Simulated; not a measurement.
# Ag2C2S2Er2, PBE: a self-consistent calculation at fixed positions

Program: an electronic-structure code (development build), plane waves with its own PAW datasets. The cell is a known structure type with other elements put in, at an estimated volume. It was generated, and needn't be a real material.

## Input

Lengths are in Å, energies in eV and positions fractional. Keys for the starting density, mixing and convergence are left out.

```yaml
crystal:
  lattice:
    - [3.86880764, 0.0, 0.0]
    - [0.0, 3.86880764, 0.0]
    - [0.0, 0.0, 8.6346051]
  atoms:
    - { symbol: Ag, position: [0.75, 0.25, 0.5] }
    - { symbol: Ag, position: [0.25, 0.75, 0.5] }
    - { symbol: C, position: [0.75, 0.25, 0.0] }
    - { symbol: C, position: [0.25, 0.75, 0.0] }
    - { symbol: S, position: [0.25, 0.25, 0.6929] }
    - { symbol: S, position: [0.75, 0.75, 0.3071] }
    - { symbol: Er, position: [0.25, 0.25, 0.1356], spin: 3.0 }
    - { symbol: Er, position: [0.75, 0.75, 0.8644], spin: -3.0 }
kpoints:
  mp_grid: { grid: [5, 5, 2], shift: [0.5, 0.5, 0.5] }
magnetization:
  spin_polarized: true
scf:
  occupations: { method: methfessel_paxton, width: 0.2146 }
hamiltonian:
  pseudopotentials: { kind: paw }
  xc: pbe
basis:
  ecutwfc: 420
```

## Result

- Free energy: -41660.0967 eV per cell, -5207.5121 eV per atom (its zero depends on the PAW datasets)
- Energy extrapolated to zero smearing: -41660.0937 eV per cell
- Valence electrons: 102
- k-points at the start of the run: 25 (the crystal's symmetry wasn't imposed)
- Spin: collinear
- Total spin moment of the cell: about 0.0 μB

Electrons near each atom are the smooth valence density's integral over a sphere (radii in Å: Ag 1.40, C 1.06, S 1.32, Er 1.40). The spheres may overlap, only waves up to 11 Å⁻¹ are summed, and the values aren't ionic charges. The spin moments are the program's own, from other spheres that don't overlap.

| Atom | Electrons | Spin moment, μB |
|---|---|---|
| Ag 1 | 18.28 | 0.00 |
| Ag 2 | 18.28 | 0.00 |
| C 3 | 3.64 | 0.00 |
| C 4 | 3.64 | 0.00 |
| S 5 | 5.38 | -0.02 |
| S 6 | 5.38 | 0.02 |
| Er 7 | 20.24 | 2.68 |
| Er 8 | 20.24 | -2.68 |

Long-wave Fourier components of the smooth valence density, as its integral over the cell times exp(-iG·r), in electrons:

| h k l | d, Å | Re | Im |
|---|---|---|---|
| 0 0 1 | 8.635 | -4.95 | 0.00 |
| 0 0 2 | 4.317 | 26.4 | 0.00 |
| 0 1 1 | 3.531 | -17.6 | 0.00 |
| 0 1 -1 | 3.531 | 17.6 | 0.00 |
| 1 0 1 | 3.531 | -17.6 | 0.00 |
| 1 0 -1 | 3.531 | 17.6 | 0.00 |
| 0 1 2 | 2.881 | -31.1 | 0.00 |
| 0 1 -2 | 2.881 | 31.1 | 0.00 |
| 1 0 2 | 2.881 | -31.1 | 0.00 |
| 1 0 -2 | 2.881 | 31.1 | 0.00 |
| 0 0 3 | 2.878 | -39.2 | 0.00 |
| 1 1 0 | 2.736 | -3.62 | 0.00 |
| 1 -1 0 | 2.736 | 3.62 | 0.00 |
| 1 1 1 | 2.608 | -34.4 | 0.00 |

This state isn't known to be the ground state. An open f shell has many self-consistent states, and a run often ends in a higher one.
